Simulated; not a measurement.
# K6Al6F24, a composed functional: a self-consistent calculation at fixed positions

Program: an electronic-structure code (development build), plane waves with its own PAW datasets. The cell is a slab in vacuum. It was generated, and needn't be a real material.

## Input

Lengths are in Å, energies in eV and positions fractional. Keys for the starting density, mixing and convergence are left out.

```yaml
crystal:
  lattice:
    - [4.952696, 0.0, 0.0]
    - [-0.058986, 6.100301, 0.0]
    - [0.0, 0.0, 25.339631]
  atoms:
    - { symbol: K, position: [0.987095, 0.493598, 0.073671] }
    - { symbol: K, position: [0.953614, 0.525356, 0.272544] }
    - { symbol: K, position: [0.94266, 0.493742, 0.472304] }
    - { symbol: K, position: [0.462435, 0.505332, 0.170178] }
    - { symbol: K, position: [0.438802, 0.503194, 0.370584] }
    - { symbol: K, position: [0.428992, 0.522043, 0.578521] }
    - { symbol: Al, position: [0.964301, 0.029006, 0.183271] }
    - { symbol: Al, position: [0.938076, 0.020089, 0.377736] }
    - { symbol: Al, position: [0.91626, 0.016562, 0.577126] }
    - { symbol: Al, position: [0.474814, 0.025857, 0.081474] }
    - { symbol: Al, position: [0.450705, 0.991777, 0.272501] }
    - { symbol: Al, position: [0.422076, 0.006099, 0.47445] }
    - { symbol: F, position: [0.958693, 0.728849, 0.168997] }
    - { symbol: F, position: [0.908369, 0.723978, 0.378042] }
    - { symbol: F, position: [0.946473, 0.728352, 0.575721] }
    - { symbol: F, position: [0.493493, 0.285345, 0.073828] }
    - { symbol: F, position: [0.447024, 0.288364, 0.275515] }
    - { symbol: F, position: [0.451192, 0.297056, 0.470542] }
    - { symbol: F, position: [0.934496, 0.258999, 0.179691] }
    - { symbol: F, position: [0.911575, 0.289012, 0.379532] }
    - { symbol: F, position: [0.925845, 0.283654, 0.570792] }
    - { symbol: F, position: [0.509965, 0.727538, 0.077372] }
    - { symbol: F, position: [0.384856, 0.762478, 0.278902] }
    - { symbol: F, position: [0.399945, 0.720811, 0.478793] }
    - { symbol: F, position: [0.260886, 0.994689, 0.138882] }
    - { symbol: F, position: [0.228888, 0.011525, 0.334911] }
    - { symbol: F, position: [0.195712, 0.01231, 0.53096] }
    - { symbol: F, position: [0.178276, 0.963821, 0.041644] }
    - { symbol: F, position: [0.182451, 0.006847, 0.231545] }
    - { symbol: F, position: [0.119701, 0.021378, 0.434357] }
    - { symbol: F, position: [0.725671, 0.002709, 0.020525] }
    - { symbol: F, position: [0.663663, 0.012796, 0.214581] }
    - { symbol: F, position: [0.625568, 0.987105, 0.419805] }
    - { symbol: F, position: [0.775899, 0.987511, 0.119912] }
    - { symbol: F, position: [0.710381, 0.013215, 0.320058] }
    - { symbol: F, position: [0.653903, 0.013582, 0.522792] }
kpoints:
  mp_grid: { grid: [4, 3, 1], shift: [0.5, 0.5, 0.0] }
magnetization:
  spin_polarized: false
scf:
  occupations: { method: fermi_dirac, width: 0.0152 }
  lower_state_search: "off"
hamiltonian:
  pseudopotentials: { kind: paw }
  xc:
    exchange: { pbe: { weight: 1.0, kappa: 0.855, mu: 0.2216 } }
    correlation: pbe
basis:
  ecutwfc: 420
```

## Result

- Free energy: -31910.9361 eV per cell, -886.4149 eV per atom (its zero depends on the PAW datasets)
- Energy extrapolated to zero smearing: -31910.9289 eV per cell
- Valence electrons: 240
- k-points at the start of the run: 6
- Spin: not polarised

Electrons near each atom are the smooth valence density's integral over a sphere (radii in Å: K 1.40, Al 1.40, F 0.96). The spheres may overlap, only waves up to 11 Å⁻¹ are summed, and the values aren't ionic charges.

| Atom | Electrons |
|---|---|
| K 1 | 7.79 |
| K 2 | 7.82 |
| K 3 | 7.84 |
| K 4 | 7.82 |
| K 5 | 7.83 |
| K 6 | 7.80 |
| Al 7 | 7.60 |
| Al 8 | 5.43 |
| Al 9 | 4.17 |
| Al 10 | 5.20 |
| Al 11 | 6.97 |
| Al 12 | 5.68 |
| F 13 | 6.76 |
| F 14 | 6.77 |
| F 15 | 6.74 |
| F 16 | 6.83 |
| F 17 | 6.77 |
| F 18 | 6.78 |
| F 19 | 6.94 |
| F 20 | 6.83 |
| F 21 | 6.80 |
| F 22 | 6.72 |
| F 23 | 6.93 |
| F 24 | 6.79 |
| F 25 | 6.83 |
| F 26 | 6.82 |
| F 27 | 6.84 |
| F 28 | 6.63 |
| F 29 | 6.94 |
| F 30 | 6.87 |
| F 31 | 6.56 |
| F 32 | 6.87 |
| F 33 | 6.85 |
| F 34 | 6.84 |
| F 35 | 6.84 |
| F 36 | 6.85 |

Long-wave Fourier components of the smooth valence density, as the integral over the cell of the density times exp(-iG·r), in electrons:

| h k l | d, Å | Re | Im |
|---|---|---|---|
| 0 0 1 | 25.340 | -42.9 | -113 |
| 0 0 2 | 12.670 | 27.9 | -25.9 |
| 0 0 3 | 8.447 | -24.1 | -13.8 |
| 0 0 4 | 6.335 | 0.04 | -28.3 |
| 0 1 0 | 6.100 | 32.9 | 0.58 |
| 0 1 1 | 5.931 | 4.37 | -17.9 |
| 0 1 -1 | 5.931 | 5.62 | 23.1 |
| 0 1 2 | 5.496 | 7.64 | 0.56 |
| 0 1 -2 | 5.496 | 1.28 | 0.32 |
| 0 0 5 | 5.068 | 0.15 | 1.00 |
| 1 0 0 | 4.952 | -0.11 | 1.71 |
| 0 1 3 | 4.945 | -0.93 | -3.41 |
| 0 1 -3 | 4.945 | -2.03 | 6.73 |
| 1 0 1 | 4.861 | -5.00 | 7.06 |

This state isn't known to be the ground state.
